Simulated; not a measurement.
# In4, r2SCANh: a self-consistent calculation at fixed positions

Program: an electronic-structure code (development build), plane waves with its own PAW datasets. The cell is a known structure type with other elements put in, then strained and with its atoms displaced. It was generated, and needn't be a real material.

## Input

Lengths are in Å, energies in eV and positions fractional. Keys for the starting density, mixing and convergence are left out.

```yaml
crystal:
  lattice:
    - [4.998258, 0.110438, -0.046443]
    - [0.068356, 3.137245, 0.00532]
    - [-0.050322, 0.009314, 5.354429]
  atoms:
    - { symbol: In, position: [0.994979, 0.076298, 0.925343] }
    - { symbol: In, position: [0.470888, 0.423191, 0.180934] }
    - { symbol: In, position: [0.064173, 0.446972, 0.503498] }
    - { symbol: In, position: [0.573319, 0.039081, 0.585805] }
kpoints:
  mp_grid: { grid: [2, 4, 2], shift: [0, 0, 0] }
magnetization:
  spin_polarized: false
scf:
  occupations: { method: fermi_dirac }
hamiltonian:
  pseudopotentials: { kind: paw }
  xc: r2scanh
basis:
  ecutwfc: 500
```

## Result

The hybrid ran on the mesh above. Its free energy and density were then corrected to a 4×6×4 mesh, by adding the change that an r2SCAN run showed between the two meshes.

- Free energy: -22444.2177 eV per cell, -5611.0544 eV per atom (its zero depends on the PAW datasets)
- Valence electrons: 52
- k-points at the start of the run: 12
- Spin: not polarised

Electrons near each atom are the smooth valence density's integral over a sphere (radii in Å: In 1.40). The spheres may overlap, only waves up to 11 Å⁻¹ are summed, and the values aren't ionic charges.

| Atom | Electrons |
|---|---|
| In 1 | 11.63 |
| In 2 | 11.68 |
| In 3 | 11.75 |
| In 4 | 11.75 |

Long-wave Fourier components of the smooth valence density, as its integral over the cell times exp(-iG·r), in electrons:

| h k l | d, Å | Re | Im |
|---|---|---|---|
| 0 0 1 | 5.354 | -5.81 | 0.85 |
| 1 0 0 | 4.994 | 0.41 | -1.02 |
| 1 0 -1 | 3.687 | 6.43 | -8.34 |
| 1 0 1 | 3.618 | -0.63 | 7.59 |
| 0 1 0 | 3.135 | 0.21 | -11.7 |
| 0 1 1 | 2.710 | 3.10 | 11.1 |
| 1 1 0 | 2.709 | -0.51 | 6.23 |
| 0 1 -1 | 2.700 | 4.18 | -12.0 |
| 0 0 2 | 2.677 | 9.57 | -5.94 |
| 1 -1 0 | 2.604 | 0.71 | 7.13 |
| 2 0 0 | 2.497 | 20.3 | -6.91 |
| 1 1 -1 | 2.424 | 14.3 | -0.24 |
| 1 1 1 | 2.411 | 19.4 | -8.90 |
| 1 0 -2 | 2.378 | 8.94 | -13.9 |

This state isn't known to be the ground state.
